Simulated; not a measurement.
# TbGe2Co2, PBE: a self-consistent calculation at fixed positions

Program: an electronic-structure code (development build), plane waves with its own PAW datasets. The cell is strained, with displaced atoms. It was generated, and needn't be a real material.

## Input

Lengths are in Å, energies in eV and positions fractional. Keys for the starting density, mixing and convergence are left out.

```yaml
crystal:
  lattice:
    - [0.126911, 4.017232, -0.077775]
    - [4.078215, 0.126911, -0.002361]
    - [2.105561, 2.17083, -4.868495]
  atoms:
    - { symbol: Tb, position: [0.996768, 0.011784, 0.997338] }
    - { symbol: Ge, position: [0.401238, 0.367581, 0.243171] }
    - { symbol: Ge, position: [0.618099, 0.612158, 0.720269] }
    - { symbol: Co, position: [0.723285, 0.242502, 0.505514] }
    - { symbol: Co, position: [0.278359, 0.77418, 0.494755] }
kpoints:
  mp_grid: { grid: [5, 5, 4], shift: [0.5, 0.0, 0.0] }
magnetization:
  spin_polarized: false
scf:
  occupations: { method: fermi_dirac }
  lower_state_search: "off"
hamiltonian:
  pseudopotentials: { kind: paw }
  xc: pbe
basis:
  ecutwfc: 420
```

## Result

- Free energy: -28783.2502 eV per cell, -5756.6500 eV per atom (its zero depends on the PAW datasets)
- Energy extrapolated to zero smearing: -28782.7974 eV per cell
- Valence electrons: 81
- k-points at the start of the run: 51
- Spin: not polarised

Electrons near each atom are the smooth valence density's integral over a sphere (radii in Å: Tb 1.40, Ge 1.40, Co 1.39). The spheres may overlap, only waves up to 11 Å⁻¹ are summed, and the values aren't ionic charges.

| Atom | Electrons |
|---|---|
| Tb 1 | 16.97 |
| Ge 2 | 13.41 |
| Ge 3 | 13.58 |
| Co 4 | 17.03 |
| Co 5 | 17.04 |

Long-wave Fourier components of the smooth valence density, as its integral over the cell times exp(-iG·r), in electrons:

| h k l | d, Å | Re | Im |
|---|---|---|---|
| 0 0 1 | 4.826 | -16.5 | 0.09 |
| 1 0 1 | 3.756 | 5.03 | -0.18 |
| 0 1 0 | 3.753 | 0.71 | -2.16 |
| 0 1 1 | 3.751 | -2.02 | -3.16 |
| 1 0 0 | 3.651 | -8.10 | 1.32 |
| 1 1 1 | 2.951 | 5.85 | 3.24 |
| 1 -1 0 | 2.771 | 4.96 | -2.41 |
| 1 0 2 | 2.559 | 22.6 | 3.10 |
| 1 1 2 | 2.550 | 28.1 | -2.64 |
| 0 1 -1 | 2.525 | 19.9 | -1.41 |
| 0 1 2 | 2.524 | 24.2 | 3.64 |
| 1 1 0 | 2.486 | 33.6 | -1.80 |
| 1 0 -1 | 2.462 | 25.9 | -2.02 |
| 1 -1 1 | 2.433 | 29.1 | 2.14 |

This state isn't known to be the ground state.
